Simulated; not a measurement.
# V6Pt2, PBE: a self-consistent calculation at fixed positions

Program: an electronic-structure code (development build), plane waves with its own PAW datasets. The cell is a known structure type with other elements put in, then strained and with its atoms displaced. It was generated, and needn't be a real material.

## Input

Lengths are in Å, energies in eV and positions fractional. Keys for the starting density, mixing and convergence are left out.

```yaml
crystal:
  lattice:
    - [5.050829, 0.130597, -0.016303]
    - [0.130597, 4.923118, 0.000453]
    - [-0.016303, 0.000453, 5.061272]
  atoms:
    - { symbol: V, position: [0.247545, 0.998625, 0.494799] }
    - { symbol: V, position: [0.484931, 0.76588, 0.989801] }
    - { symbol: V, position: [0.739536, 0.016567, 0.496674] }
    - { symbol: V, position: [0.513866, 0.23763, 0.006287] }
    - { symbol: V, position: [0.003293, 0.515767, 0.737808] }
    - { symbol: V, position: [0.999405, 0.500943, 0.25438] }
    - { symbol: Pt, position: [0.990444, 0.005756, 0.009288] }
    - { symbol: Pt, position: [0.506433, 0.508153, 0.516406] }
kpoints:
  mp_grid: { grid: [4, 4, 4], shift: [0.5, 0.0, 0.0] }
magnetization:
  spin_polarized: false
scf:
  occupations: { method: fermi_dirac }
  lower_state_search: "off"
hamiltonian:
  pseudopotentials: { kind: paw }
  xc: pbe
basis:
  ecutwfc: 420
```

## Result

- Free energy: -42522.8525 eV per cell, -5315.3566 eV per atom (its zero depends on the PAW datasets)
- Energy extrapolated to zero smearing: -42522.6677 eV per cell
- Valence electrons: 114
- k-points at the start of the run: 32
- Spin: not polarised

Electrons near each atom are the smooth valence density's integral over a sphere (radii in Å: V 1.40, Pt 1.40). The spheres may overlap, only waves up to 11 Å⁻¹ are summed, and the values aren't ionic charges.

| Atom | Electrons |
|---|---|
| V 1 | 12.15 |
| V 2 | 12.19 |
| V 3 | 12.18 |
| V 4 | 12.20 |
| V 5 | 12.14 |
| V 6 | 12.13 |
| Pt 7 | 17.06 |
| Pt 8 | 17.06 |

Long-wave Fourier components of the smooth valence density, as its integral over the cell times exp(-iG·r), in electrons:

| h k l | d, Å | Re | Im |
|---|---|---|---|
| 0 0 1 | 5.061 | -1.12 | 0.32 |
| 1 0 0 | 5.045 | -0.48 | 1.21 |
| 0 1 0 | 4.918 | 1.94 | 0.30 |
| 1 1 0 | 3.618 | 6.94 | 0.29 |
| 1 0 -1 | 3.585 | 5.53 | 2.48 |
| 1 0 1 | 3.562 | 5.89 | -2.05 |
| 0 1 1 | 3.528 | 6.82 | -2.69 |
| 0 1 -1 | 3.526 | 10.7 | 2.10 |
| 1 -1 0 | 3.433 | 1.17 | 0.31 |
| 1 1 -1 | 2.949 | 0.54 | 0.63 |
| 1 1 1 | 2.937 | 0.36 | 1.69 |
| 1 -1 -1 | 2.847 | -0.43 | 0.51 |
| 1 -1 1 | 2.835 | -1.06 | 1.47 |
| 0 0 2 | 2.531 | 32.4 | -2.46 |

This state isn't known to be the ground state.
